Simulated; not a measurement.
# ReTi, LDA +U with spin-orbit coupling: a self-consistent calculation at fixed positions

Program: an electronic-structure code (development build), plane waves with its own PAW datasets. The cell matches entry 1523516 of the Crystallography Open Database, at 1.019 times its volume per atom.

## Input

Lengths are in Å, energies in eV and positions fractional. Keys for the starting density, mixing and convergence are left out.

```yaml
crystal:
  lattice:
    - [3.137252, 0.0, 0.0]
    - [0.0, 3.137252, 0.0]
    - [0.0, 0.0, 3.137252]
  atoms:
    - { symbol: Re, position: [0.0, 0.0, 0.0] }
    - { symbol: Ti, position: [0.5, 0.5, 0.5] }
kpoints:
  mp_grid: { grid: [6, 6, 6], shift: [0.0, 0.0, 0.0] }
magnetization:
  noncollinear: true
  spin_orbit: true
scf:
  occupations: { method: fermi_dirac, width: 0.0164 }
hamiltonian:
  pseudopotentials: { kind: paw_fr }
  xc: lda
  hubbard:
    projectors: all-electron-ortho-atomic
    sites: [{ species: Re, l: d, u_eff: 1.38 }]
basis:
  ecutwfc: 420
```

## Result

- Free energy: -13083.0245 eV per cell, -6541.5123 eV per atom (its zero depends on the PAW datasets)
- Energy extrapolated to zero smearing: -13083.0241 eV per cell
- Valence electrons: 27
- k-points at the start of the run: 20
- Spin: spinor wavefunctions, with every site's spin moment under 0.01 μB

Electrons near each atom are the smooth valence density's integral over a sphere (radii in Å: Re 1.40, Ti 1.40). The spheres may overlap, only waves up to 11 Å⁻¹ are summed, and the values aren't ionic charges.

| Atom | Electrons |
|---|---|
| Re 1 | 13.73 |
| Ti 2 | 11.28 |

Eigenvalues of the Hubbard occupation matrices (spin and orbital together):

- Re 1 5d: 0.52 0.52 0.52 0.52 0.58 0.58 0.73 0.73 0.73 0.73

Long-wave Fourier components of the smooth valence density, as its integral over the cell times exp(-iG·r), in electrons:

| h k l | d, Å | Re | Im |
|---|---|---|---|
| 0 0 1 | 3.137 | 1.06 | 0.00 |
| 0 1 0 | 3.137 | 1.06 | 0.00 |
| 1 0 0 | 3.137 | 1.06 | 0.00 |
| 0 1 1 | 2.218 | 10.9 | 0.00 |
| 0 1 -1 | 2.218 | 10.9 | 0.00 |
| 1 0 1 | 2.218 | 10.9 | 0.00 |
| 1 0 -1 | 2.218 | 10.9 | 0.00 |
| 1 1 0 | 2.218 | 10.9 | 0.00 |
| 1 -1 0 | 2.218 | 10.9 | 0.00 |
| 1 1 1 | 1.811 | -0.49 | 0.00 |
| 1 1 -1 | 1.811 | -0.49 | 0.00 |
| 1 -1 1 | 1.811 | -0.49 | 0.00 |
| 1 -1 -1 | 1.811 | -0.49 | 0.00 |
| 0 0 2 | 1.569 | 5.79 | 0.00 |

This state isn't known to be the ground state.
